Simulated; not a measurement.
# Cl4B12Pr8, PBE: a self-consistent calculation at fixed positions

Program: an electronic-structure code (development build), plane waves with its own PAW datasets. The cell is strained, with displaced atoms. It was generated, and needn't be a real material.

## Input

Lengths are in Å, energies in eV and positions fractional. Keys for the starting density, mixing and convergence are left out.

```yaml
crystal:
  lattice:
    - [5.937133, 3.425927, -0.036098]
    - [-1.985255, 3.436685, 0.004056]
    - [-0.079416, -0.027325, 15.6185]
  atoms:
    - { symbol: Cl, position: [0.015443, 0.010623, 0.504262] }
    - { symbol: Cl, position: [0.503202, 0.485634, 0.502925] }
    - { symbol: Cl, position: [0.007149, 0.998403, 0.001213] }
    - { symbol: Cl, position: [0.498249, 0.497488, 0.00206] }
    - { symbol: B, position: [0.328601, 0.51944, 0.25706] }
    - { symbol: B, position: [0.849126, 0.028202, 0.248895] }
    - { symbol: B, position: [0.417895, 0.256492, 0.74564] }
    - { symbol: B, position: [0.914935, 0.758073, 0.745931] }
    - { symbol: B, position: [0.087952, 0.752714, 0.243503] }
    - { symbol: B, position: [0.577498, 0.251185, 0.2512] }
    - { symbol: B, position: [0.161101, 0.991538, 0.745472] }
    - { symbol: B, position: [0.663212, 0.494048, 0.74387] }
    - { symbol: B, position: [0.077777, 0.231666, 0.248214] }
    - { symbol: B, position: [0.582331, 0.716986, 0.250538] }
    - { symbol: B, position: [0.419224, 0.757852, 0.747233] }
    - { symbol: B, position: [0.900976, 0.2536, 0.751177] }
    - { symbol: Pr, position: [0.328765, 0.006146, 0.361999] }
    - { symbol: Pr, position: [0.827906, 0.481213, 0.3793] }
    - { symbol: Pr, position: [0.174072, 0.495107, 0.876166] }
    - { symbol: Pr, position: [0.668346, 0.988373, 0.87365] }
    - { symbol: Pr, position: [0.32324, 0.99704, 0.130667] }
    - { symbol: Pr, position: [0.836076, 0.524752, 0.134306] }
    - { symbol: Pr, position: [0.16464, 0.525929, 0.626239] }
    - { symbol: Pr, position: [0.675978, 0.996423, 0.629325] }
kpoints:
  mp_grid: { grid: [3, 5, 2], shift: [0.0, 0.0, 0.5] }
magnetization:
  spin_polarized: false
scf:
  occupations: { method: fermi_dirac }
  lower_state_search: "off"
hamiltonian:
  pseudopotentials: { kind: paw }
  xc: pbe
basis:
  ecutwfc: 420
```

## Result

- Free energy: -61673.7192 eV per cell, -2569.7383 eV per atom (its zero depends on the PAW datasets)
- Energy extrapolated to zero smearing: -61672.1318 eV per cell
- Valence electrons: 168
- k-points at the start of the run: 15
- Spin: not polarised

Electrons near each atom are the smooth valence density's integral over a sphere (radii in Å: Cl 1.28, B 1.15, Pr 1.40). The spheres may overlap, only waves up to 11 Å⁻¹ are summed, and the values aren't ionic charges.

| Atom | Electrons |
|---|---|
| Cl 1 | 6.27 |
| Cl 2 | 6.25 |
| Cl 3 | 6.26 |
| Cl 4 | 6.26 |
| B 5 | 2.88 |
| B 6 | 2.83 |
| B 7 | 2.76 |
| B 8 | 2.81 |
| B 9 | 2.90 |
| B 10 | 2.78 |
| B 11 | 2.73 |
| B 12 | 2.85 |
| B 13 | 2.93 |
| B 14 | 2.79 |
| B 15 | 2.78 |
| B 16 | 2.79 |
| Pr 17 | 10.59 |
| Pr 18 | 10.47 |
| Pr 19 | 10.47 |
| Pr 20 | 10.49 |
| Pr 21 | 10.53 |
| Pr 22 | 10.56 |
| Pr 23 | 10.53 |
| Pr 24 | 10.56 |

Long-wave Fourier components of the smooth valence density, as its integral over the cell times exp(-iG·r), in electrons:

| h k l | d, Å | Re | Im |
|---|---|---|---|
| 0 0 1 | 15.618 | -0.41 | -0.79 |
| 0 0 2 | 7.809 | -11.8 | -1.63 |
| 1 0 0 | 6.854 | 1.08 | -0.97 |
| 1 0 -1 | 6.301 | 1.41 | -0.97 |
| 1 0 1 | 6.252 | -2.07 | -1.75 |
| 0 0 3 | 5.206 | 0.71 | 3.09 |
| 1 0 -2 | 5.178 | 0.91 | 1.94 |
| 1 0 2 | 5.125 | 0.86 | -1.77 |
| 1 0 -3 | 4.167 | -3.74 | -1.11 |
| 1 0 3 | 4.125 | 0.56 | -1.30 |
| 0 1 0 | 3.969 | 0.14 | 1.04 |
| 0 0 4 | 3.905 | -19.4 | 2.16 |
| 0 1 1 | 3.849 | -0.44 | 1.66 |
| 0 1 -1 | 3.845 | 2.05 | 1.69 |

This state isn't known to be the ground state.
